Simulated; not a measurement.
# YP2, a composed functional: a self-consistent calculation at fixed positions

Program: an electronic-structure code (development build), plane waves with its own PAW datasets. The cell is a known structure type with other elements put in, at an estimated volume, with no exact symmetry. It was generated, and needn't be a real material.

## Input

Lengths are in Å, energies in eV and positions fractional. Keys for the starting density, mixing and convergence are left out.

```yaml
crystal:
  lattice:
    - [-0.07000165, 4.23269745, 0.15221121]
    - [4.34939042, -0.07000165, -0.02131135]
    - [2.15762715, 1.95326983, -3.67051264]
  atoms:
    - { symbol: "Y", position: [0.963337, 0.984501, 0.006065] }
    - { symbol: P, position: [0.415275, 0.420672, 0.224847] }
    - { symbol: P, position: [0.642541, 0.620688, 0.753976] }
kpoints:
  mp_grid: { grid: [5, 5, 5], shift: [0.5, 0.0, 0.0] }
magnetization:
  spin_polarized: false
scf:
  occupations: { method: fermi_dirac }
  lower_state_search: "off"
hamiltonian:
  pseudopotentials: { kind: paw }
  xc:
    exchange: { pbe: { weight: 1.0, kappa: 0.975, mu: 0.1302 } }
    correlation: pbe
basis:
  ecutwfc: 420
```

## Result

- Free energy: -5271.9073 eV per cell, -1757.3024 eV per atom (its zero depends on the PAW datasets)
- Energy extrapolated to zero smearing: -5271.8746 eV per cell
- Valence electrons: 21
- k-points at the start of the run: 63
- Spin: not polarised

Electrons near each atom are the smooth valence density's integral over a sphere (radii in Å: Y 1.40, P 1.39). The spheres may overlap, only waves up to 11 Å⁻¹ are summed, and the values aren't ionic charges.

| Atom | Electrons |
|---|---|
| Y 1 | 8.81 |
| P 2 | 5.10 |
| P 3 | 5.12 |

Long-wave Fourier components of the smooth valence density, as its integral over the cell times exp(-iG·r), in electrons:

| h k l | d, Å | Re | Im |
|---|---|---|---|
| 1 0 0 | 3.790 | 2.42 | 2.31 |
| 0 1 1 | 3.769 | 3.05 | 0.63 |
| 0 1 0 | 3.743 | 2.24 | 1.24 |
| 0 0 1 | 3.729 | 6.73 | -0.24 |
| 1 0 1 | 3.570 | 2.55 | 1.66 |
| 1 -1 0 | 3.079 | 9.09 | 0.53 |
| 1 1 1 | 2.982 | 8.28 | 0.67 |
| 1 -1 -1 | 2.443 | 4.10 | 0.68 |
| 1 1 0 | 2.380 | 4.14 | 1.04 |
| 1 -1 1 | 2.311 | 4.14 | 0.34 |
| 1 1 2 | 2.280 | 3.58 | 0.87 |
| 1 0 -1 | 2.211 | 3.84 | 0.73 |
| 0 2 1 | 2.174 | 4.46 | 0.29 |
| 0 1 2 | 2.166 | 3.94 | 0.07 |

This state isn't known to be the ground state.
